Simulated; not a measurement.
# Ag2Pr2Sb4, RPBE: a self-consistent calculation at fixed positions

Program: an electronic-structure code (development build), plane waves with its own PAW datasets. The cell is a known structure type with other elements put in, at an estimated volume. It was generated, and needn't be a real material.

## Input

Lengths are in Å, energies in eV and positions fractional. Keys for the starting density, mixing and convergence are left out.

```yaml
crystal:
  lattice:
    - [4.36435, 0.0, 0.0]
    - [0.0, 4.36435, 0.0]
    - [0.0, 0.0, 10.800239]
  atoms:
    - { symbol: Ag, position: [0.75, 0.25, 0.0] }
    - { symbol: Ag, position: [0.25, 0.75, 0.0] }
    - { symbol: Pr, position: [0.25, 0.25, 0.7651] }
    - { symbol: Pr, position: [0.75, 0.75, 0.2349] }
    - { symbol: Sb, position: [0.25, 0.25, 0.322] }
    - { symbol: Sb, position: [0.75, 0.75, 0.678] }
    - { symbol: Sb, position: [0.75, 0.25, 0.5] }
    - { symbol: Sb, position: [0.25, 0.75, 0.5] }
kpoints:
  mp_grid: { grid: [4, 4, 2], shift: [0.5, 0.5, 0.0] }
magnetization:
  spin_polarized: false
scf:
  occupations: { method: fermi_dirac }
  lower_state_search: "off"
hamiltonian:
  pseudopotentials: { kind: paw }
  xc: rpbe
basis:
  ecutwfc: 420
```

## Result

- Free energy: -55057.0479 eV per cell, -6882.1310 eV per atom (its zero depends on the PAW datasets)
- Energy extrapolated to zero smearing: -55056.5803 eV per cell
- Valence electrons: 124
- k-points at the start of the run: 6
- Spin: not polarised

Electrons near each atom are the smooth valence density's integral over a sphere (radii in Å: Ag 1.40, Pr 1.40, Sb 1.40). The spheres may overlap, only waves up to 11 Å⁻¹ are summed, and the values aren't ionic charges.

| Atom | Electrons |
|---|---|
| Ag 1 | 17.95 |
| Ag 2 | 17.95 |
| Pr 3 | 10.41 |
| Pr 4 | 10.41 |
| Sb 5 | 13.28 |
| Sb 6 | 13.28 |
| Sb 7 | 13.23 |
| Sb 8 | 13.23 |

Long-wave Fourier components of the smooth valence density, as its integral over the cell times exp(-iG·r), in electrons:

| h k l | d, Å | Re | Im |
|---|---|---|---|
| 0 0 1 | 10.800 | -2.00 | 0.00 |
| 0 0 2 | 5.400 | 23.5 | 0.00 |
| 0 1 1 | 4.046 | -4.13 | 0.00 |
| 0 1 -1 | 4.046 | 4.13 | 0.00 |
| 1 0 1 | 4.046 | -4.13 | 0.00 |
| 1 0 -1 | 4.046 | 4.13 | 0.00 |
| 0 0 3 | 3.600 | 24.2 | 0.00 |
| 0 1 2 | 3.394 | 17.6 | 0.00 |
| 0 1 -2 | 3.394 | -17.6 | 0.00 |
| 1 0 2 | 3.394 | 17.6 | 0.00 |
| 1 0 -2 | 3.394 | -17.6 | 0.00 |
| 1 1 0 | 3.086 | 14.2 | 0.00 |
| 1 -1 0 | 3.086 | -14.2 | 0.00 |
| 1 1 1 | 2.967 | 14.1 | 0.00 |

This state isn't known to be the ground state.
